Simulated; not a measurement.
# Na3PbN, a composed functional: a self-consistent calculation at fixed positions

Program: an electronic-structure code (development build), plane waves with its own PAW datasets. The cell is a known structure type with other elements put in, then strained and with its atoms displaced. It was generated, and needn't be a real material.

## Input

Lengths are in Å, energies in eV and positions fractional. Keys for the starting density, mixing and convergence are left out.

```yaml
crystal:
  lattice:
    - [4.637416, 0.030725, -0.046705]
    - [0.030725, 4.626544, 0.091031]
    - [-0.046705, 0.091031, 4.50095]
  atoms:
    - { symbol: Na, position: [0.477366, 0.010076, 0.010281] }
    - { symbol: Na, position: [0.984844, 0.507366, 0.999668] }
    - { symbol: Na, position: [0.978563, 0.991202, 0.506314] }
    - { symbol: Pb, position: [0.513785, 0.501187, 0.511956] }
    - { symbol: "N", position: [0.979131, 0.984385, 0.98146] }
kpoints:
  mp_grid: { grid: [2, 3, 3], shift: [0, 0, 0] }
magnetization:
  spin_polarized: false
scf:
  occupations: { method: fermi_dirac }
hamiltonian:
  pseudopotentials: { kind: paw }
  xc: { preset: r2scan0, exx: 0.288 }
basis:
  ecutwfc: 500
```

## Result

The hybrid ran on the mesh above. Its free energy and density were then corrected to a 4×4×4 mesh, by adding the change that an r2SCAN run showed between the two meshes.

- Free energy: -16764.5565 eV per cell, -3352.9113 eV per atom (its zero depends on the PAW datasets)
- Valence electrons: 46
- k-points at the start of the run: 10
- Spin: not polarised

Electrons near each atom are the smooth valence density's integral over a sphere (radii in Å: Na 1.40, Pb 1.40, N 1.02). The spheres may overlap, only waves up to 11 Å⁻¹ are summed, and the values aren't ionic charges.

| Atom | Electrons |
|---|---|
| Na 1 | 8.50 |
| Na 2 | 8.53 |
| Na 3 | 8.59 |
| Pb 4 | 11.97 |
| N 5 | 4.56 |

Long-wave Fourier components of the smooth valence density, as its integral over the cell times exp(-iG·r), in electrons:

| h k l | d, Å | Re | Im |
|---|---|---|---|
| 1 0 0 | 4.636 | 1.83 | 2.19 |
| 0 1 0 | 4.623 | 1.78 | 0.82 |
| 0 0 1 | 4.498 | 1.89 | 1.14 |
| 1 1 0 | 3.297 | 4.82 | 0.51 |
| 0 1 1 | 3.290 | 4.86 | -0.54 |
| 1 0 -1 | 3.262 | 5.12 | -2.00 |
| 1 -1 0 | 3.251 | 5.11 | -2.34 |
| 1 0 1 | 3.195 | 4.59 | -0.89 |
| 0 1 -1 | 3.161 | 4.70 | 0.15 |
| 1 -1 -1 | 2.690 | -22.3 | -3.55 |
| 1 1 1 | 2.677 | -22.5 | 0.77 |
| 1 1 -1 | 2.642 | -22.2 | -2.17 |
| 1 -1 1 | 2.583 | -21.9 | -0.62 |
| 2 0 0 | 2.318 | 24.9 | 4.05 |

This state isn't known to be the ground state.
